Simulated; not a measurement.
# Gd4Si4, PBE: a self-consistent calculation at fixed positions

Program: an electronic-structure code (development build), plane waves with its own PAW datasets. The cell is a slab in vacuum. It was generated, and needn't be a real material.

## Input

Lengths are in Å, energies in eV and positions fractional. Keys for the starting density, mixing and convergence are left out.

```yaml
crystal:
  lattice:
    - [3.890792, 0.0, 0.0]
    - [-0.068221, 5.699909, 0.0]
    - [0.0, 0.0, 21.086965]
  atoms:
    - { symbol: Gd, position: [0.319222, 0.385296, 0.112956] }
    - { symbol: Gd, position: [0.792387, 0.874134, 0.172073] }
    - { symbol: Gd, position: [0.41387, 0.094166, 0.311552] }
    - { symbol: Gd, position: [0.948828, 0.582673, 0.361233] }
    - { symbol: Si, position: [0.363185, 0.623794, 0.251252] }
    - { symbol: Si, position: [0.764815, 0.125584, 0.02689] }
    - { symbol: Si, position: [0.270486, 0.871387, 0.054821] }
    - { symbol: Si, position: [0.895125, 0.353476, 0.222683] }
kpoints:
  mp_grid: { grid: [5, 3, 1], shift: [0.0, 0.0, 0.0] }
magnetization:
  spin_polarized: false
scf:
  occupations: { method: fermi_dirac }
  lower_state_search: "off"
hamiltonian:
  pseudopotentials: { kind: paw }
  xc: pbe
basis:
  ecutwfc: 420
```

## Result

- Free energy: -39845.3446 eV per cell, -4980.6681 eV per atom (its zero depends on the PAW datasets)
- Energy extrapolated to zero smearing: -39843.6477 eV per cell
- Valence electrons: 88
- k-points at the start of the run: 8
- Spin: not polarised

Electrons near each atom are the smooth valence density's integral over a sphere (radii in Å: Gd 1.40, Si 1.40). The spheres may overlap, only waves up to 11 Å⁻¹ are summed, and the values aren't ionic charges.

| Atom | Electrons |
|---|---|
| Gd 1 | 15.86 |
| Gd 2 | 15.89 |
| Gd 3 | 15.85 |
| Gd 4 | 15.86 |
| Si 5 | 3.42 |
| Si 6 | 3.09 |
| Si 7 | 3.17 |
| Si 8 | 3.36 |

Long-wave Fourier components of the smooth valence density, as its integral over the cell times exp(-iG·r), in electrons:

| h k l | d, Å | Re | Im |
|---|---|---|---|
| 0 0 1 | 21.087 | 11.9 | -67.0 |
| 0 0 2 | 10.543 | -23.0 | -6.97 |
| 0 0 3 | 7.029 | 7.05 | -11.6 |
| 0 1 0 | 5.700 | -1.00 | -0.42 |
| 0 1 1 | 5.502 | 4.48 | -5.32 |
| 0 1 -1 | 5.502 | 2.45 | -3.60 |
| 0 0 4 | 5.272 | -25.5 | -13.2 |
| 0 1 2 | 5.014 | -9.62 | -5.78 |
| 0 1 -2 | 5.014 | -4.70 | 0.10 |
| 0 1 3 | 4.427 | -3.00 | 9.46 |
| 0 1 -3 | 4.427 | 0.37 | -20.5 |
| 0 0 5 | 4.217 | -9.15 | 25.5 |
| 1 0 0 | 3.890 | -0.65 | -2.10 |
| 0 1 4 | 3.870 | 1.15 | -0.49 |

This state isn't known to be the ground state.
